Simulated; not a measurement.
# Ir2Sn6Li2, a composed functional: a self-consistent calculation at fixed positions

Program: an electronic-structure code (development build), plane waves with its own PAW datasets. The system is an isolated atom, molecule or cluster in a periodic box.

## Input

Lengths are in Å, energies in eV and positions fractional. Keys for the starting density, mixing and convergence are left out.

```yaml
crystal:
  lattice:
    - [15.519852, 0.0, 0.0]
    - [0.0, 16.054684, 0.0]
    - [0.0, 0.0, 16.663789]
  atoms:
    - { symbol: Ir, position: [0.53975922, 0.657465758, 0.513140997] }
    - { symbol: Sn, position: [0.645661625, 0.583053837, 0.407523697] }
    - { symbol: Sn, position: [0.431990914, 0.621233897, 0.39690123] }
    - { symbol: Sn, position: [0.496827143, 0.414160239, 0.66998627] }
    - { symbol: Ir, position: [0.626219402, 0.421330767, 0.410247132] }
    - { symbol: Li, position: [0.600047142, 0.342534242, 0.555144001] }
    - { symbol: Sn, position: [0.521454361, 0.49437647, 0.515999357] }
    - { symbol: Sn, position: [0.488430353, 0.470591916, 0.33001373] }
    - { symbol: Li, position: [0.517269075, 0.588531578, 0.654990219] }
    - { symbol: Sn, position: [0.354338375, 0.455746043, 0.474997205] }
kpoints:
  mp_grid: { grid: [1, 1, 1], shift: [0.0, 0.0, 0.0] }
magnetization:
  spin_polarized: false
scf:
  occupations: { method: fermi_dirac }
  lower_state_search: "off"
hamiltonian:
  pseudopotentials: { kind: paw }
  xc: { exchange: r2scan, correlation: pbesol }
basis:
  ecutwfc: 500
```

## Result

- Free energy: -60611.0486 eV per cell, -6061.1049 eV per atom (its zero depends on the PAW datasets)
- Energy extrapolated to zero smearing: -60610.9013 eV per cell
- Valence electrons: 124
- k-points at the start of the run: 1
- Spin: not polarised

Electrons near each atom are the smooth valence density's integral over a sphere (radii in Å: Ir 1.40, Sn 1.40, Li 1.40). The spheres may overlap, only waves up to 11 Å⁻¹ are summed, and the values aren't ionic charges.

| Atom | Electrons |
|---|---|
| Ir 1 | 15.95 |
| Sn 2 | 12.18 |
| Sn 3 | 12.21 |
| Sn 4 | 12.11 |
| Ir 5 | 15.94 |
| Li 6 | 2.50 |
| Sn 7 | 12.42 |
| Sn 8 | 12.20 |
| Li 9 | 2.53 |
| Sn 10 | 12.10 |

Long-wave Fourier components of the smooth valence density, as its integral over the cell times exp(-iG·r), in electrons:

| h k l | d, Å | Re | Im |
|---|---|---|---|
| 0 0 1 | 16.664 | -97.8 | -20.9 |
| 0 1 0 | 16.055 | -102 | 7.59 |
| 1 0 0 | 15.520 | -103 | 12.7 |
| 0 1 1 | 11.562 | 86.3 | 8.68 |
| 0 1 -1 | 11.562 | 72.3 | -29.0 |
| 1 0 1 | 11.357 | 85.0 | 2.90 |
| 1 0 -1 | 11.357 | 74.6 | -24.2 |
| 1 1 0 | 11.159 | 82.5 | -16.9 |
| 1 -1 0 | 11.159 | 85.2 | -1.49 |
| 1 1 1 | 9.272 | -73.3 | 3.43 |
| 1 1 -1 | 9.272 | -50.9 | 32.1 |
| 1 -1 1 | 9.272 | -64.6 | -13.8 |
| 1 -1 -1 | 9.272 | -67.2 | 7.71 |
| 0 0 2 | 8.332 | 43.1 | 33.1 |

This state isn't known to be the ground state.
